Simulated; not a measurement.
# S2TlCo2, r2SCAN: a self-consistent calculation at fixed positions

Program: an electronic-structure code (development build), plane waves with its own PAW datasets. The cell is strained, with displaced atoms. It was generated, and needn't be a real material.

## Input

Lengths are in Å, energies in eV and positions fractional. Keys for the starting density, mixing and convergence are left out.

```yaml
crystal:
  lattice:
    - [0.009866, 3.825035, 0.058794]
    - [3.706377, 0.009866, 0.009794]
    - [1.841162, 1.815641, -6.804582]
  atoms:
    - { symbol: S, position: [0.355584, 0.364934, 0.317725] }
    - { symbol: S, position: [0.695839, 0.670259, 0.68969] }
    - { symbol: Tl, position: [0.023554, 0.983445, 0.005251] }
    - { symbol: Co, position: [0.829641, 0.269289, 0.494651] }
    - { symbol: Co, position: [0.322337, 0.724019, 0.502772] }
kpoints:
  mp_grid: { grid: [5, 5, 3], shift: [0.5, 0.5, 0.5] }
magnetization:
  spin_polarized: true
scf:
  occupations: { method: fermi_dirac }
hamiltonian:
  pseudopotentials: { kind: paw }
  xc: r2scan
basis:
  ecutwfc: 500
```

## Result

- Free energy: -23534.7923 eV per cell, -4706.9585 eV per atom (its zero depends on the PAW datasets)
- Energy extrapolated to zero smearing: -23534.7532 eV per cell
- Valence electrons: 59
- k-points at the start of the run: 38
- Spin: collinear
- Total spin moment of the cell: about 4.5 μB

Electrons near each atom are the smooth valence density's integral over a sphere (radii in Å: S 1.32, Tl 1.40, Co 1.39). The spheres may overlap, only waves up to 11 Å⁻¹ are summed, and the values aren't ionic charges. The spin moments are the program's own, from other spheres that don't overlap.

| Atom | Electrons | Spin moment, μB |
|---|---|---|
| S 1 | 5.72 | 0.14 |
| S 2 | 5.56 | 0.15 |
| Tl 3 | 11.14 | 0.02 |
| Co 4 | 16.98 | 1.95 |
| Co 5 | 17.00 | 1.93 |

Long-wave Fourier components of the smooth valence density, as the integral over the cell of the density times exp(-iG·r), in electrons:

| h k l | d, Å | Re | Im |
|---|---|---|---|
| 0 0 1 | 6.836 | -24.5 | -0.53 |
| 1 0 0 | 3.712 | 5.46 | -0.98 |
| 1 0 1 | 3.654 | 3.94 | -0.72 |
| 0 1 0 | 3.582 | 0.32 | 1.19 |
| 0 1 1 | 3.573 | 7.73 | 1.14 |
| 0 0 2 | 3.418 | 30.0 | 0.13 |
| 1 0 -1 | 2.974 | 10.8 | -0.92 |
| 1 0 2 | 2.887 | 10.5 | -2.07 |
| 0 1 -1 | 2.883 | 15.4 | 0.53 |
| 0 1 2 | 2.869 | 9.01 | -0.59 |
| 1 1 1 | 2.668 | -10.9 | 8.44 |
| 1 -1 0 | 2.655 | -10.5 | 9.50 |
| 1 1 0 | 2.507 | 24.1 | -9.70 |
| 1 -1 -1 | 2.489 | 23.3 | -12.1 |

This state isn't known to be the ground state.
